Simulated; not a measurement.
# O8W2K4, PBE: a self-consistent calculation at fixed positions

Program: an electronic-structure code (development build), plane waves with its own PAW datasets. The cell matches entry 2107025 of the Crystallography Open Database, at 1.007 times its volume per atom.

## Input

Lengths are in Å, energies in eV and positions fractional. Keys for the starting density, mixing and convergence are left out.

```yaml
crystal:
  lattice:
    - [0.0, 6.1201, 0.0]
    - [6.210323, -3.06005, 0.0]
    - [3.317525, 0.0, -6.814012]
  atoms:
    - { symbol: O, position: [0.336, 0.672, 0.623] }
    - { symbol: O, position: [0.664, 0.328, 0.377] }
    - { symbol: W, position: [0.1755, 0.351, 0.7725] }
    - { symbol: W, position: [0.8245, 0.649, 0.2275] }
    - { symbol: O, position: [0.084, 0.168, 0.649] }
    - { symbol: O, position: [0.916, 0.832, 0.351] }
    - { symbol: O, position: [0.38, 0.282, 0.926] }
    - { symbol: O, position: [0.098, 0.718, 0.074] }
    - { symbol: O, position: [0.62, 0.718, 0.074] }
    - { symbol: O, position: [0.902, 0.282, 0.926] }
    - { symbol: K, position: [0.846, 0.692, 0.741] }
    - { symbol: K, position: [0.154, 0.308, 0.259] }
    - { symbol: K, position: [0.51, 0.02, 0.765] }
    - { symbol: K, position: [0.49, 0.98, 0.235] }
kpoints:
  mp_grid: { grid: [4, 3, 3], shift: [0.5, 0.5, 0.0] }
magnetization:
  spin_polarized: false
scf:
  occupations: { method: fermi_dirac }
  lower_state_search: "off"
hamiltonian:
  pseudopotentials: { kind: paw }
  xc: pbe
basis:
  ecutwfc: 420
```

## Result

- Free energy: -31471.4747 eV per cell, -2247.9625 eV per atom (its zero depends on the PAW datasets)
- Energy extrapolated to zero smearing: -31471.4747 eV per cell
- Valence electrons: 112
- k-points at the start of the run: 18
- Spin: not polarised

Electrons near each atom are the smooth valence density's integral over a sphere (radii in Å: O 0.95, W 1.40, K 1.40). The spheres may overlap, only waves up to 11 Å⁻¹ are summed, and the values aren't ionic charges.

| Atom | Electrons |
|---|---|
| O 1 | 5.71 |
| O 2 | 5.71 |
| W 3 | 14.03 |
| W 4 | 14.03 |
| O 5 | 5.77 |
| O 6 | 5.77 |
| O 7 | 5.72 |
| O 8 | 5.72 |
| O 9 | 5.72 |
| O 10 | 5.72 |
| K 11 | 7.85 |
| K 12 | 7.85 |
| K 13 | 7.84 |
| K 14 | 7.84 |

Long-wave Fourier components of the smooth valence density, as its integral over the cell times exp(-iG·r), in electrons:

| h k l | d, Å | Re | Im |
|---|---|---|---|
| 0 0 1 | 6.814 | 9.56 | 0.00 |
| 0 1 1 | 5.716 | 13.0 | 0.00 |
| 0 1 0 | 5.584 | -8.04 | 0.00 |
| 1 0 0 | 5.367 | 8.48 | 0.00 |
| 1 -1 0 | 5.367 | 8.48 | 0.00 |
| 1 0 1 | 4.727 | 16.3 | 0.00 |
| 1 -1 -1 | 4.727 | 16.3 | 0.00 |
| 1 0 -1 | 3.842 | -16.9 | 0.00 |
| 1 -1 1 | 3.842 | -16.9 | 0.00 |
| 0 1 2 | 3.721 | 20.5 | 0.00 |
| 0 1 -1 | 3.613 | -17.0 | 0.00 |
| 1 1 1 | 3.412 | -9.62 | 0.00 |
| 1 -2 -1 | 3.412 | -9.62 | 0.00 |
| 0 0 2 | 3.407 | -28.7 | 0.00 |

This state isn't known to be the ground state.
